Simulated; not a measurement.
# VO2Ca2Br2, PBE with spin-orbit coupling: a self-consistent calculation at fixed positions

Program: an electronic-structure code (development build), plane waves with its own PAW datasets. The cell is a known structure type with other elements put in, at an estimated volume. It was generated, and needn't be a real material.

## Input

Lengths are in Å, energies in eV and positions fractional. Keys for the starting density, mixing and convergence are left out.

```yaml
crystal:
  lattice:
    - [0.0, 3.899164, 0.0]
    - [3.899164, 0.0, 0.0]
    - [1.949582, 1.949582, -8.685829]
  atoms:
    - { symbol: V, position: [0.0, 0.0, 0.0], spin: 2, spin_axis: [0.0, 1.0, 0.0] }
    - { symbol: O, position: [0.5, 0.0, 0.0] }
    - { symbol: O, position: [0.0, 0.5, 0.0] }
    - { symbol: Ca, position: [0.4097, 0.4097, 0.1806] }
    - { symbol: Ca, position: [0.5903, 0.5903, 0.8194] }
    - { symbol: Br, position: [0.1707, 0.1707, 0.6586] }
    - { symbol: Br, position: [0.8293, 0.8293, 0.3414] }
kpoints:
  mp_grid: { grid: [5, 5, 2], shift: [0.5, 0.5, 0.5] }
magnetization:
  noncollinear: true
  spin_orbit: true
scf:
  occupations: { method: fermi_dirac }
hamiltonian:
  pseudopotentials: { kind: paw_fr }
  xc: pbe
total_charge: 1
basis:
  ecutwfc: 420
```

## Result

- Free energy: -13267.0553 eV per cell, -1895.2936 eV per atom (its zero depends on the PAW datasets)
- Energy extrapolated to zero smearing: -13267.0257 eV per cell
- Valence electrons: 58
- k-points at the start of the run: 25
- Spin: spinor wavefunctions
- Total spin moment of the cell: about (0.0, 2.0, 0.0) μB

Electrons near each atom are the smooth valence density's integral over a sphere (radii in Å: V 1.40, O 0.95, Ca 1.40, Br 1.40). The spheres may overlap, only waves up to 11 Å⁻¹ are summed, and the values aren't ionic charges. The spin moments are the program's own, under a smooth weight round each atom that overlaps its neighbours', so an atom can show some of a neighbour's spin and they needn't add up to the total.

| Atom | Electrons | Spin moment (x, y, z), μB |
|---|---|---|
| V 1 | 12.71 | 0.00, 1.62, 0.00 |
| O 2 | 5.73 | 0.00, 0.20, 0.00 |
| O 3 | 5.73 | 0.00, 0.20, 0.00 |
| Ca 4 | 8.41 | 0.00, 0.01, 0.00 |
| Ca 5 | 8.41 | 0.00, 0.01, 0.00 |
| Br 6 | 6.01 | 0.00, 0.00, 0.00 |
| Br 7 | 6.01 | 0.00, 0.00, 0.00 |

Long-wave Fourier components of the smooth valence density, as its integral over the cell times exp(-iG·r), in electrons:

| h k l | d, Å | Re | Im |
|---|---|---|---|
| 0 0 1 | 8.686 | 24.5 | 0.00 |
| 0 0 2 | 4.343 | 7.72 | 0.00 |
| 0 1 0 | 3.804 | 2.21 | 0.00 |
| 0 1 1 | 3.804 | 2.21 | 0.00 |
| 1 0 0 | 3.804 | 2.21 | 0.00 |
| 1 0 1 | 3.804 | 2.21 | 0.00 |
| 0 1 2 | 3.234 | 3.65 | 0.00 |
| 0 1 -1 | 3.234 | 3.65 | 0.00 |
| 1 0 2 | 3.234 | 3.65 | 0.00 |
| 1 0 -1 | 3.234 | 3.65 | 0.00 |
| 0 0 3 | 2.895 | 11.6 | 0.00 |
| 1 1 1 | 2.757 | 14.3 | 0.00 |
| 1 -1 0 | 2.757 | 14.3 | 0.00 |
| 1 1 0 | 2.628 | 1.29 | 0.00 |

This state isn't known to be the ground state.
